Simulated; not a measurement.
# ErS2Rb, PBE with spin-orbit coupling: a self-consistent calculation at fixed positions

Program: an electronic-structure code (development build), plane waves with its own PAW datasets. The cell is a known structure type with other elements put in, at an estimated volume. It was generated, and needn't be a real material.

## Input

Lengths are in Å, energies in eV and positions fractional. Keys for the starting density, mixing and convergence are left out.

```yaml
crystal:
  lattice:
    - [1.98466562, 3.43753455, 0.0]
    - [-1.98466562, 3.43753455, 0.0]
    - [0.0, -2.2916897, 7.53121671]
  atoms:
    - { symbol: Er, position: [0.5, 0.5, 0.5], spin: 3, spin_axis: [0.0, -0.29111, 0.95669] }
    - { symbol: S, position: [0.2308, 0.2308, 0.6924] }
    - { symbol: S, position: [0.7692, 0.7692, 0.3076] }
    - { symbol: Rb, position: [0.0, 0.0, 0.0] }
kpoints:
  mp_grid: { grid: [5, 5, 3], shift: [0.5, 0.5, 0.0] }
magnetization:
  noncollinear: true
  spin_orbit: true
scf:
  occupations: { method: fermi_dirac, width: 0.0352 }
hamiltonian:
  pseudopotentials: { kind: paw_fr }
  xc: pbe
basis:
  ecutwfc: 420
```

## Result

- Free energy: -17180.3323 eV per cell, -4295.0831 eV per atom (its zero depends on the PAW datasets)
- Energy extrapolated to zero smearing: -17180.3321 eV per cell
- Valence electrons: 43
- k-points at the start of the run: 24
- Spin: spinor wavefunctions
- Total spin moment of the cell: about (0.0, -0.9, 2.5) μB

Electrons near each atom are the smooth valence density's integral over a sphere (radii in Å: Er 1.40, S 1.32, Rb 1.40). The spheres may overlap, only waves up to 11 Å⁻¹ are summed, and the values aren't ionic charges. The spin moments are the program's own, under a smooth weight round each atom that overlaps its neighbours', so an atom can show some of a neighbour's spin and they needn't add up to the total.

| Atom | Electrons | Spin moment (x, y, z), μB |
|---|---|---|
| Er 1 | 19.88 | 0.00, -0.81, 2.30 |
| S 2 | 5.42 | 0.00, -0.01, 0.04 |
| S 3 | 5.42 | 0.00, -0.01, 0.04 |
| Rb 4 | 7.50 | 0.00, 0.00, 0.00 |

Long-wave Fourier components of the smooth valence density, as its integral over the cell times exp(-iG·r), in electrons:

| h k l | d, Å | Re | Im |
|---|---|---|---|
| 0 0 1 | 7.531 | -16.3 | 0.00 |
| 0 0 2 | 3.766 | 16.0 | 0.00 |
| 0 1 0 | 3.398 | -9.84 | 0.00 |
| 1 0 0 | 3.398 | -9.84 | 0.00 |
| 1 1 -1 | 3.398 | -9.83 | 0.00 |
| 0 1 -1 | 3.289 | 13.8 | 0.00 |
| 1 0 -1 | 3.289 | 13.8 | 0.00 |
| 1 1 0 | 3.289 | 13.8 | 0.00 |
| 0 1 1 | 2.937 | 22.9 | 0.00 |
| 1 0 1 | 2.937 | 22.9 | 0.00 |
| 1 1 -2 | 2.937 | 22.9 | 0.00 |
| 0 1 -2 | 2.736 | -7.32 | 0.00 |
| 1 0 -2 | 2.736 | -7.32 | 0.00 |
| 1 1 1 | 2.736 | -7.31 | 0.00 |

This state isn't known to be the ground state. An open f shell has many self-consistent states, and a run often ends in a higher one.
